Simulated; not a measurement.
# Ag6Sn2, PBE0: a self-consistent calculation at fixed positions

Program: an electronic-structure code (development build), plane waves with its own PAW datasets. The cell is strained, with displaced atoms. It was generated, and needn't be a real material.

## Input

Lengths are in Å, energies in eV and positions fractional. Keys for the starting density, mixing and convergence are left out.

```yaml
crystal:
  lattice:
    - [5.816457, -0.062756, -0.042207]
    - [-0.050266, 4.556445, 0.037818]
    - [-0.036664, 0.041015, 5.137978]
  atoms:
    - { symbol: Ag, position: [0.02695, 0.354151, 0.659715] }
    - { symbol: Ag, position: [0.501438, 0.259021, 0.622089] }
    - { symbol: Ag, position: [0.507841, 0.716022, 0.371998] }
    - { symbol: Ag, position: [0.991152, 0.759091, 0.358232] }
    - { symbol: Ag, position: [0.223792, 0.787818, 0.836664] }
    - { symbol: Ag, position: [0.808241, 0.248457, 0.108215] }
    - { symbol: Sn, position: [0.278039, 0.259986, 0.174228] }
    - { symbol: Sn, position: [0.746014, 0.812341, 0.908145] }
kpoints:
  mp_grid: { grid: [2, 3, 2], shift: [0, 0, 0] }
magnetization:
  spin_polarized: false
scf:
  occupations: { method: fermi_dirac }
hamiltonian:
  pseudopotentials: { kind: paw }
  xc: pbe0
basis:
  ecutwfc: 420
```

## Result

The hybrid ran on the mesh above. Its free energy and density were then corrected to a 3×4×4 mesh, by adding the change that a PBE run showed between the two meshes.

- Free energy: -57611.0756 eV per cell, -7201.3845 eV per atom (its zero depends on the PAW datasets)
- Valence electrons: 142
- k-points at the start of the run: 8
- Spin: not polarised

Electrons near each atom are the smooth valence density's integral over a sphere (radii in Å: Ag 1.40, Sn 1.40). The spheres may overlap, only waves up to 11 Å⁻¹ are summed, and the values aren't ionic charges.

| Atom | Electrons |
|---|---|
| Ag 1 | 18.40 |
| Ag 2 | 18.31 |
| Ag 3 | 18.33 |
| Ag 4 | 18.36 |
| Ag 5 | 18.30 |
| Ag 6 | 18.48 |
| Sn 7 | 12.40 |
| Sn 8 | 12.57 |

Long-wave Fourier components of the smooth valence density, as its integral over the cell times exp(-iG·r), in electrons:

| h k l | d, Å | Re | Im |
|---|---|---|---|
| 1 0 0 | 5.815 | 6.20 | -1.64 |
| 0 0 1 | 5.137 | -6.39 | 0.51 |
| 0 1 0 | 4.555 | -5.63 | 1.68 |
| 1 0 -1 | 3.877 | -2.15 | 5.83 |
| 1 0 1 | 3.823 | 18.3 | 8.47 |
| 1 -1 0 | 3.624 | -9.00 | 0.37 |
| 1 1 0 | 3.549 | 2.44 | 4.31 |
| 0 1 1 | 3.436 | 17.5 | -4.18 |
| 0 1 -1 | 3.381 | 4.52 | -2.05 |
| 1 -1 -1 | 2.992 | -8.55 | 19.7 |
| 1 -1 1 | 2.932 | -2.74 | -7.68 |
| 1 1 1 | 2.925 | 6.13 | -6.77 |
| 1 1 -1 | 2.915 | 11.0 | -1.76 |
| 2 0 0 | 2.908 | 12.4 | 2.43 |

This state isn't known to be the ground state.
